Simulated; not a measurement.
# Se8Rb2Fe4Ta2, a composed functional: a self-consistent calculation at fixed positions

Program: an electronic-structure code (development build), plane waves with its own PAW datasets. The cell is a known structure type with other elements put in, at an estimated volume. It was generated, and needn't be a real material.

## Input

Lengths are in Å, energies in eV and positions fractional. Keys for the starting density, mixing and convergence are left out.

```yaml
crystal:
  lattice:
    - [5.645012, 0.0, 0.0]
    - [2.822506, -9.494005, 0.0]
    - [0.0, 0.0, -7.641652]
  atoms:
    - { symbol: Se, position: [0.50617, 0.58206, 0.75] }
    - { symbol: Se, position: [0.08823, 0.41794, 0.25] }
    - { symbol: Rb, position: [0.11458, 0.36584, 0.75] }
    - { symbol: Rb, position: [0.48042, 0.63416, 0.25] }
    - { symbol: Fe, position: [0.5649, 0.0, 0.0] }
    - { symbol: Fe, position: [0.5649, 0.0, 0.5] }
    - { symbol: Fe, position: [0.14978, 0.78764, 0.75] }
    - { symbol: Fe, position: [0.93742, 0.21236, 0.25] }
    - { symbol: Ta, position: [0.653, 0.78288, 0.75] }
    - { symbol: Ta, position: [0.43588, 0.21712, 0.25] }
    - { symbol: Se, position: [0.89768, 0.78426, 0.00446] }
    - { symbol: Se, position: [0.89768, 0.78426, 0.49554] }
    - { symbol: Se, position: [0.68194, 0.21574, 0.99554] }
    - { symbol: Se, position: [0.68194, 0.21574, 0.50446] }
    - { symbol: Se, position: [0.30342, 0.99216, 0.75] }
    - { symbol: Se, position: [0.29558, 0.00784, 0.25] }
kpoints:
  mp_grid: { grid: [4, 2, 3], shift: [0.5, 0.0, 0.0] }
magnetization:
  spin_polarized: false
scf:
  occupations: { method: fermi_dirac }
  lower_state_search: "off"
hamiltonian:
  pseudopotentials: { kind: paw }
  xc: { exchange: rpbe, correlation: vwn5 }
basis:
  ecutwfc: 420
```

## Result

- Free energy: -88866.5122 eV per cell, -5554.1570 eV per atom (its zero depends on the PAW datasets)
- Energy extrapolated to zero smearing: -88866.2266 eV per cell
- Valence electrons: 236
- k-points at the start of the run: 8
- Spin: not polarised

Electrons near each atom are the smooth valence density's integral over a sphere (radii in Å: Se 1.40, Rb 1.40, Fe 1.40, Ta 1.40). The spheres may overlap, only waves up to 11 Å⁻¹ are summed, and the values aren't ionic charges.

| Atom | Electrons |
|---|---|
| Se 1 | 15.24 |
| Se 2 | 15.24 |
| Rb 3 | 7.48 |
| Rb 4 | 7.48 |
| Fe 5 | 15.76 |
| Fe 6 | 15.76 |
| Fe 7 | 15.76 |
| Fe 8 | 15.76 |
| Ta 9 | 11.60 |
| Ta 10 | 11.60 |
| Se 11 | 15.27 |
| Se 12 | 15.27 |
| Se 13 | 15.27 |
| Se 14 | 15.27 |
| Se 15 | 15.30 |
| Se 16 | 15.30 |

Long-wave Fourier components of the smooth valence density, as its integral over the cell times exp(-iG·r), in electrons:

| h k l | d, Å | Re | Im |
|---|---|---|---|
| 0 1 0 | 9.494 | 49.1 | 0.00 |
| 0 1 1 | 5.953 | -52.7 | 0.00 |
| 0 1 -1 | 5.953 | 52.7 | 0.00 |
| 1 0 0 | 5.411 | -21.4 | 13.2 |
| 1 1 0 | 5.411 | -21.4 | 13.2 |
| 0 2 0 | 4.747 | -24.3 | 0.00 |
| 1 0 1 | 4.416 | 0.24 | -16.9 |
| 1 0 -1 | 4.416 | -0.24 | 16.9 |
| 1 1 1 | 4.416 | -0.24 | 16.9 |
| 1 1 -1 | 4.416 | 0.24 | -16.9 |
| 1 2 0 | 4.213 | -32.4 | -7.84 |
| 1 -1 0 | 4.213 | -32.4 | -7.84 |
| 0 2 1 | 4.032 | -10.0 | 0.00 |
| 0 2 -1 | 4.032 | 10.0 | 0.00 |

This state isn't known to be the ground state.
